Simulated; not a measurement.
# NbGaNi2, r2SCAN: a self-consistent calculation at fixed positions

Program: an electronic-structure code (development build), plane waves with its own PAW datasets. The cell is a known structure type with other elements put in, at an estimated volume. It was generated, and needn't be a real material.

## Input

Lengths are in Å, energies in eV and positions fractional. Keys for the starting density, mixing and convergence are left out.

```yaml
crystal:
  lattice:
    - [0.0, 3.077856, 3.077856]
    - [3.077856, 0.0, 3.077856]
    - [3.077856, 3.077856, 0.0]
  atoms:
    - { symbol: Nb, position: [0.5, 0.5, 0.5] }
    - { symbol: Ga, position: [0.0, 0.0, 0.0] }
    - { symbol: Ni, position: [0.25, 0.25, 0.25] }
    - { symbol: Ni, position: [0.75, 0.75, 0.75] }
kpoints:
  mp_grid: { grid: [5, 5, 5], shift: [0.0, 0.0, 0.0] }
magnetization:
  spin_polarized: false
scf:
  occupations: { method: gaussian, width: 0.1444 }
  lower_state_search: "off"
hamiltonian:
  pseudopotentials: { kind: paw }
  xc: r2scan
basis:
  ecutwfc: 500
```

## Result

- Free energy: -20045.6091 eV per cell, -5011.4023 eV per atom (its zero depends on the PAW datasets)
- Energy extrapolated to zero smearing: -20045.6008 eV per cell
- Valence electrons: 62
- k-points at the start of the run: 10
- Spin: not polarised

Electrons near each atom are the smooth valence density's integral over a sphere (radii in Å: Nb 1.40, Ga 1.40, Ni 1.38). The spheres may overlap, only waves up to 11 Å⁻¹ are summed, and the values aren't ionic charges.

| Atom | Electrons |
|---|---|
| Nb 1 | 11.14 |
| Ga 2 | 12.11 |
| Ni 3 | 17.77 |
| Ni 4 | 17.77 |

Long-wave Fourier components of the smooth valence density, as the integral over the cell of the density times exp(-iG·r), in electrons:

| h k l | d, Å | Re | Im |
|---|---|---|---|
| 0 0 1 | 3.554 | 1.95 | 0.00 |
| 0 1 0 | 3.554 | 1.95 | 0.00 |
| 1 0 0 | 3.554 | 1.95 | 0.00 |
| 1 1 1 | 3.554 | 1.95 | 0.00 |
| 0 1 1 | 3.078 | -11.5 | 0.00 |
| 1 0 1 | 3.078 | -11.5 | 0.00 |
| 1 1 0 | 3.078 | -11.5 | 0.00 |
| 0 1 -1 | 2.176 | 34.0 | 0.00 |
| 1 0 -1 | 2.176 | 34.0 | 0.00 |
| 1 1 2 | 2.176 | 34.0 | 0.00 |
| 1 2 1 | 2.176 | 34.0 | 0.00 |
| 1 -1 0 | 2.176 | 34.0 | 0.00 |
| 2 1 1 | 2.176 | 34.0 | 0.00 |
| 0 1 2 | 1.856 | 3.37 | 0.00 |

This state isn't known to be the ground state. Spin polarisation was switched off, and a magnetic state may lie much lower.
